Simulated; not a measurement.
# Fe4Sc4P4, r2SCAN: a self-consistent calculation at fixed positions

Program: an electronic-structure code (development build), plane waves with its own PAW datasets. The cell is disordered. It was generated, and needn't be a real material.

## Input

Lengths are in Å, energies in eV and positions fractional. Keys for the starting density, mixing and convergence are left out.

```yaml
crystal:
  lattice:
    - [6.096679, 0.089942, -1.380438]
    - [-0.044043, 6.641677, 0.96362]
    - [-1.027088, 0.901463, 5.336719]
  atoms:
    - { symbol: Fe, position: [0.485795, 0.922444, 0.75895] }
    - { symbol: Fe, position: [0.388813, 0.840905, 0.331324] }
    - { symbol: Fe, position: [0.883001, 0.327455, 0.696379] }
    - { symbol: Fe, position: [0.260254, 0.131514, 0.88094] }
    - { symbol: Sc, position: [0.277637, 0.261039, 0.308469] }
    - { symbol: Sc, position: [0.174845, 0.633448, 0.672037] }
    - { symbol: Sc, position: [0.592417, 0.571527, 0.194131] }
    - { symbol: Sc, position: [0.947339, 0.86854, 0.979868] }
    - { symbol: P, position: [0.884263, 0.483946, 0.017633] }
    - { symbol: P, position: [0.787493, 0.866183, 0.472252] }
    - { symbol: P, position: [0.60308, 0.257389, 0.873221] }
    - { symbol: P, position: [0.800799, 0.205219, 0.318107] }
kpoints:
  mp_grid: { grid: [3, 3, 4], shift: [0.5, 0.5, 0.5] }
magnetization:
  spin_polarized: false
scf:
  occupations: { method: gaussian, width: 0.0568 }
  lower_state_search: "off"
hamiltonian:
  pseudopotentials: { kind: paw }
  xc: r2scan
basis:
  ecutwfc: 500
```

## Result

- Free energy: -29539.7701 eV per cell, -2461.6475 eV per atom (its zero depends on the PAW datasets)
- Energy extrapolated to zero smearing: -29539.7611 eV per cell
- Valence electrons: 128
- k-points at the start of the run: 18
- Spin: not polarised

Electrons near each atom are the smooth valence density's integral over a sphere (radii in Å: Fe 1.40, Sc 1.40, P 1.39). The spheres may overlap, only waves up to 11 Å⁻¹ are summed, and the values aren't ionic charges.

| Atom | Electrons |
|---|---|
| Fe 1 | 15.76 |
| Fe 2 | 15.78 |
| Fe 3 | 16.05 |
| Fe 4 | 15.82 |
| Sc 5 | 9.55 |
| Sc 6 | 9.55 |
| Sc 7 | 9.79 |
| Sc 8 | 9.67 |
| P 9 | 4.97 |
| P 10 | 4.81 |
| P 11 | 4.96 |
| P 12 | 5.09 |

Long-wave Fourier components of the smooth valence density, as its integral over the cell times exp(-iG·r), in electrons:

| h k l | d, Å | Re | Im |
|---|---|---|---|
| 0 1 0 | 6.360 | 14.7 | -1.02 |
| 1 0 0 | 5.714 | -10.2 | -12.5 |
| 0 0 1 | 4.801 | 4.90 | 15.4 |
| 1 0 -1 | 4.742 | 4.83 | -12.8 |
| 0 1 1 | 4.601 | 17.3 | 3.41 |
| 1 1 0 | 4.500 | -13.3 | -30.3 |
| 1 -1 -1 | 4.292 | 21.1 | 6.10 |
| 1 -1 0 | 4.038 | -17.0 | -0.66 |
| 1 1 -1 | 3.448 | -5.09 | 12.7 |
| 0 1 -1 | 3.352 | -4.49 | -11.6 |
| 0 2 0 | 3.180 | -11.6 | 15.9 |
| 0 2 1 | 3.154 | 7.76 | -4.75 |
| 1 1 1 | 3.140 | -3.31 | -7.72 |
| 1 0 1 | 3.107 | 1.66 | 11.8 |

This state isn't known to be the ground state.
